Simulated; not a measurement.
# Yb7In4Ge8, PBE: a self-consistent calculation at fixed positions

Program: an electronic-structure code (development build), plane waves with its own PAW datasets. The cell is a crystal's, with a point defect. It was generated, and needn't be a real material.

## Input

Lengths are in Å, energies in eV and positions fractional. Keys for the starting density, mixing and convergence are left out.

```yaml
crystal:
  lattice:
    - [7.06418, 0.105074, 0.013171]
    - [0.112946, 6.899326, 4.143024]
    - [-0.097201, -6.983855, 4.284446]
  atoms:
    - { symbol: Yb, position: [0.178872, 0.082637, 0.40693] }
    - { symbol: Yb, position: [0.167523, 0.589091, 0.91765] }
    - { symbol: Yb, position: [0.320222, 0.332508, 0.15994] }
    - { symbol: Yb, position: [0.324001, 0.835145, 0.657191] }
    - { symbol: Yb, position: [0.823956, 0.409366, 0.086353] }
    - { symbol: Yb, position: [0.82963, 0.917687, 0.594509] }
    - { symbol: Yb, position: [0.673466, 0.657415, 0.830715] }
    - { symbol: In, position: [0.998413, 0.006772, 0.012863] }
    - { symbol: In, position: [0.001411, 0.50836, 0.511762] }
    - { symbol: In, position: [0.499983, 0.744825, 0.247033] }
    - { symbol: In, position: [0.498267, 0.242854, 0.741667] }
    - { symbol: Ge, position: [0.380886, 0.935718, 0.057409] }
    - { symbol: Ge, position: [0.377737, 0.436575, 0.563986] }
    - { symbol: Ge, position: [0.124155, 0.68518, 0.313148] }
    - { symbol: Ge, position: [0.123073, 0.183786, 0.804585] }
    - { symbol: Ge, position: [0.62906, 0.55889, 0.437305] }
    - { symbol: Ge, position: [0.625563, 0.056912, 0.945463] }
    - { symbol: Ge, position: [0.881839, 0.815763, 0.189438] }
    - { symbol: Ge, position: [0.878647, 0.315948, 0.687606] }
kpoints:
  mp_grid: { grid: [3, 3, 3], shift: [0.5, 0.5, 0.0] }
magnetization:
  spin_polarized: false
scf:
  occupations: { method: fermi_dirac, width: 0.0237 }
  lower_state_search: "off"
hamiltonian:
  pseudopotentials: { kind: paw }
  xc: pbe
basis:
  ecutwfc: 420
```

## Result

- Free energy: -153324.1892 eV per cell, -8069.6942 eV per atom (its zero depends on the PAW datasets)
- Energy extrapolated to zero smearing: -153324.1717 eV per cell
- Valence electrons: 332
- k-points at the start of the run: 14
- Spin: not polarised

Electrons near each atom are the smooth valence density's integral over a sphere (radii in Å: Yb 1.40, In 1.40, Ge 1.40). The spheres may overlap, only waves up to 11 Å⁻¹ are summed, and the values aren't ionic charges.

| Atom | Electrons |
|---|---|
| Yb 1 | 22.13 |
| Yb 2 | 22.15 |
| Yb 3 | 22.13 |
| Yb 4 | 22.16 |
| Yb 5 | 22.13 |
| Yb 6 | 22.13 |
| Yb 7 | 22.16 |
| In 8 | 11.57 |
| In 9 | 11.57 |
| In 10 | 11.54 |
| In 11 | 11.54 |
| Ge 12 | 13.15 |
| Ge 13 | 13.12 |
| Ge 14 | 13.22 |
| Ge 15 | 13.21 |
| Ge 16 | 13.10 |
| Ge 17 | 13.14 |
| Ge 18 | 13.12 |
| Ge 19 | 13.15 |

Long-wave Fourier components of the smooth valence density, as its integral over the cell times exp(-iG·r), in electrons:

| h k l | d, Å | Re | Im |
|---|---|---|---|
| 0 0 1 | 7.268 | 11.1 | 18.8 |
| 0 1 0 | 7.138 | -10.5 | 18.4 |
| 1 0 0 | 7.062 | 11.9 | -19.8 |
| 0 1 -1 | 6.938 | -8.52 | -18.2 |
| 1 0 -1 | 5.096 | 13.5 | 17.9 |
| 1 1 0 | 5.069 | -9.85 | -18.0 |
| 1 0 1 | 5.034 | -21.0 | 2.55 |
| 1 1 -1 | 5.025 | -22.2 | 1.64 |
| 1 -1 0 | 4.973 | 18.6 | -3.56 |
| 1 -1 1 | 4.876 | -52.3 | -13.2 |
| 0 1 1 | 4.213 | -6.41 | -2.88 |
| 0 1 -2 | 4.090 | 19.4 | 2.70 |
| 0 2 -1 | 4.020 | -18.8 | -2.18 |
| 0 0 2 | 3.634 | 7.11 | -23.1 |

This state isn't known to be the ground state.
